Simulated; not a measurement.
# Cl4Ru, r2SCAN +U: a self-consistent calculation at fixed positions

Program: an electronic-structure code (development build), plane waves with its own PAW datasets. The cell is a known structure type with other elements put in, at an estimated volume. It was generated, and needn't be a real material.

## Input

Lengths are in Å, energies in eV and positions fractional. Keys for the starting density, mixing and convergence are left out.

```yaml
crystal:
  lattice:
    - [4.013622, 4.214581, 0.0]
    - [4.013622, -4.214581, 0.0]
    - [0.0, 0.0, -3.60411]
  atoms:
    - { symbol: Cl, position: [0.1894, 0.8106, 0.5] }
    - { symbol: Cl, position: [0.8106, 0.1894, 0.5] }
    - { symbol: Ru, position: [0.0, 0.0, 0.0] }
    - { symbol: Cl, position: [0.2852, 0.2852, 0.0] }
    - { symbol: Cl, position: [0.7148, 0.7148, 0.0] }
kpoints:
  mp_grid: { grid: [3, 3, 5], shift: [0.0, 0.0, 0.0] }
magnetization:
  spin_polarized: false
scf:
  occupations: { method: fermi_dirac, width: 0.0541 }
  lower_state_search: "off"
hamiltonian:
  pseudopotentials: { kind: paw }
  xc: r2scan
  hubbard:
    projectors: all-electron-ortho-atomic
    sites: [{ species: Ru, l: d, u_eff: 3.05 }]
basis:
  ecutwfc: 500
```

## Result

- Free energy: -10225.1333 eV per cell, -2045.0267 eV per atom (its zero depends on the PAW datasets)
- Energy extrapolated to zero smearing: -10225.1099 eV per cell
- Valence electrons: 44
- k-points at the start of the run: 12
- Spin: not polarised

Electrons near each atom are the smooth valence density's integral over a sphere (radii in Å: Cl 1.28, Ru 1.40). The spheres may overlap, only waves up to 11 Å⁻¹ are summed, and the values aren't ionic charges.

| Atom | Electrons |
|---|---|
| Cl 1 | 6.21 |
| Cl 2 | 6.21 |
| Ru 3 | 15.09 |
| Cl 4 | 6.16 |
| Cl 5 | 6.16 |

Eigenvalues of the Hubbard occupation matrices (for one spin):

- Ru 3 4d: 0.40 0.48 0.56 0.93 0.99

Long-wave Fourier components of the smooth valence density, as the integral over the cell of the density times exp(-iG·r), in electrons:

| h k l | d, Å | Re | Im |
|---|---|---|---|
| 0 1 0 | 5.813 | 15.3 | 0.00 |
| 1 0 0 | 5.813 | 15.3 | 0.00 |
| 1 -1 0 | 4.215 | 14.6 | 0.00 |
| 1 1 0 | 4.014 | 12.4 | 0.00 |
| 0 0 1 | 3.604 | 11.0 | 0.00 |
| 0 1 1 | 3.063 | 5.53 | 0.00 |
| 0 1 -1 | 3.063 | 5.53 | 0.00 |
| 1 0 1 | 3.063 | 5.53 | 0.00 |
| 1 0 -1 | 3.063 | 5.53 | 0.00 |
| 0 2 0 | 2.906 | -1.40 | 0.00 |
| 2 0 0 | 2.906 | -1.40 | 0.00 |
| 1 -1 1 | 2.739 | 19.0 | 0.00 |
| 1 -1 -1 | 2.739 | 19.0 | 0.00 |
| 1 1 1 | 2.682 | -2.52 | 0.00 |

A later search on this cell and these settings reached a state 4.7 meV per atom lower, so the state above isn't the ground state.
